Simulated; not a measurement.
# YSn3, r2SCAN: a self-consistent calculation at fixed positions

Program: an electronic-structure code (development build), plane waves with its own PAW datasets. The cell is a known structure type with other elements put in, at an estimated volume, with no exact symmetry. It was generated, and needn't be a real material.

## Input

Lengths are in Å, energies in eV and positions fractional. Keys for the starting density, mixing and convergence are left out.

```yaml
crystal:
  lattice:
    - [4.62502089, -0.04834593, 0.00654086]
    - [-0.04834593, 4.65722707, 0.05083051]
    - [0.00654086, 0.05083051, 4.72922173]
  atoms:
    - { symbol: "Y", position: [0.942762, 0.91615, 0.990584] }
    - { symbol: Sn, position: [0.983716, 0.489619, 0.403781] }
    - { symbol: Sn, position: [0.410323, 0.911781, 0.492487] }
    - { symbol: Sn, position: [0.498528, 0.575208, 0.036359] }
kpoints:
  mp_grid: { grid: [4, 4, 4], shift: [0.0, 0.0, 0.5] }
magnetization:
  spin_polarized: false
scf:
  occupations: { method: fermi_dirac }
  lower_state_search: "off"
hamiltonian:
  pseudopotentials: { kind: paw }
  xc: r2scan
basis:
  ecutwfc: 500
```

## Result

- Free energy: -21974.6051 eV per cell, -5493.6513 eV per atom (its zero depends on the PAW datasets)
- Energy extrapolated to zero smearing: -21974.5636 eV per cell
- Valence electrons: 53
- k-points at the start of the run: 32
- Spin: not polarised

Electrons near each atom are the smooth valence density's integral over a sphere (radii in Å: Y 1.40, Sn 1.40). The spheres may overlap, only waves up to 11 Å⁻¹ are summed, and the values aren't ionic charges.

| Atom | Electrons |
|---|---|
| Y 1 | 9.08 |
| Sn 2 | 12.40 |
| Sn 3 | 12.38 |
| Sn 4 | 12.54 |

Long-wave Fourier components of the smooth valence density, as its integral over the cell times exp(-iG·r), in electrons:

| h k l | d, Å | Re | Im |
|---|---|---|---|
| 0 0 1 | 4.728 | -1.52 | -8.75 |
| 0 1 0 | 4.656 | -4.65 | 13.9 |
| 1 0 0 | 4.624 | -2.06 | -2.06 |
| 0 1 1 | 3.354 | -2.33 | 9.59 |
| 1 -1 0 | 3.316 | -4.13 | 2.66 |
| 1 0 1 | 3.311 | -2.85 | 3.56 |
| 1 0 -1 | 3.301 | -3.18 | 8.29 |
| 0 1 -1 | 3.282 | -3.67 | -3.90 |
| 1 1 0 | 3.247 | -1.17 | -8.77 |
| 1 -1 -1 | 2.732 | 24.1 | -0.49 |
| 1 1 1 | 2.699 | 16.5 | 11.0 |
| 1 -1 1 | 2.698 | 25.0 | 6.15 |
| 1 1 -1 | 2.655 | 20.1 | 4.86 |
| 0 0 2 | 2.364 | 18.2 | 4.14 |

This state isn't known to be the ground state.
